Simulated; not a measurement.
# ScNi2Ga, PBE: a self-consistent calculation at fixed positions

Program: an electronic-structure code (development build), plane waves with its own PAW datasets. The cell is disordered. It was generated, and needn't be a real material.

## Input

Lengths are in Å, energies in eV and positions fractional. Keys for the starting density, mixing and convergence are left out.

```yaml
crystal:
  lattice:
    - [4.391846, 0.139493, -0.288148]
    - [-0.03965, 3.774089, 0.860985]
    - [-0.33489, -0.484405, 3.662942]
  atoms:
    - { symbol: Sc, position: [0.844202, 0.278468, 0.203803] }
    - { symbol: Ni, position: [0.391539, 0.668982, 0.466969] }
    - { symbol: Ni, position: [0.301608, 0.151796, 0.828056] }
    - { symbol: Ga, position: [0.92029, 0.743159, 0.681956] }
kpoints:
  mp_grid: { grid: [4, 5, 5], shift: [0.5, 0.5, 0.5] }
magnetization:
  spin_polarized: false
scf:
  occupations: { method: fermi_dirac }
  lower_state_search: "off"
hamiltonian:
  pseudopotentials: { kind: paw }
  xc: pbe
basis:
  ecutwfc: 420
```

## Result

- Free energy: -17598.5717 eV per cell, -4399.6429 eV per atom (its zero depends on the PAW datasets)
- Energy extrapolated to zero smearing: -17598.5181 eV per cell
- Valence electrons: 60
- k-points at the start of the run: 50
- Spin: not polarised

Electrons near each atom are the smooth valence density's integral over a sphere (radii in Å: Sc 1.40, Ni 1.38, Ga 1.40). The spheres may overlap, only waves up to 11 Å⁻¹ are summed, and the values aren't ionic charges.

| Atom | Electrons |
|---|---|
| Sc 1 | 9.69 |
| Ni 2 | 17.61 |
| Ni 3 | 17.60 |
| Ga 4 | 12.41 |

Long-wave Fourier components of the smooth valence density, as the integral over the cell of the density times exp(-iG·r), in electrons:

| h k l | d, Å | Re | Im |
|---|---|---|---|
| 1 0 0 | 4.347 | -3.15 | -12.8 |
| 0 1 0 | 3.853 | -0.43 | 3.63 |
| 0 0 1 | 3.646 | -9.61 | 12.1 |
| 1 0 -1 | 3.044 | -4.69 | -0.24 |
| 1 1 0 | 2.914 | -0.60 | -5.56 |
| 1 -1 0 | 2.853 | 3.98 | -3.12 |
| 0 1 1 | 2.784 | 7.99 | -12.8 |
| 1 0 1 | 2.596 | 15.2 | 3.95 |
| 0 1 -1 | 2.531 | 10.5 | -28.4 |
| 1 -1 -1 | 2.467 | -17.1 | -27.3 |
| 1 1 -1 | 2.317 | -6.07 | 18.0 |
| 1 1 1 | 2.239 | -19.8 | -19.6 |
| 2 0 0 | 2.173 | -4.35 | 28.0 |
| 1 -1 1 | 2.077 | 19.7 | 1.32 |

This state isn't known to be the ground state. Spin polarisation was switched off, and a magnetic state may lie much lower.
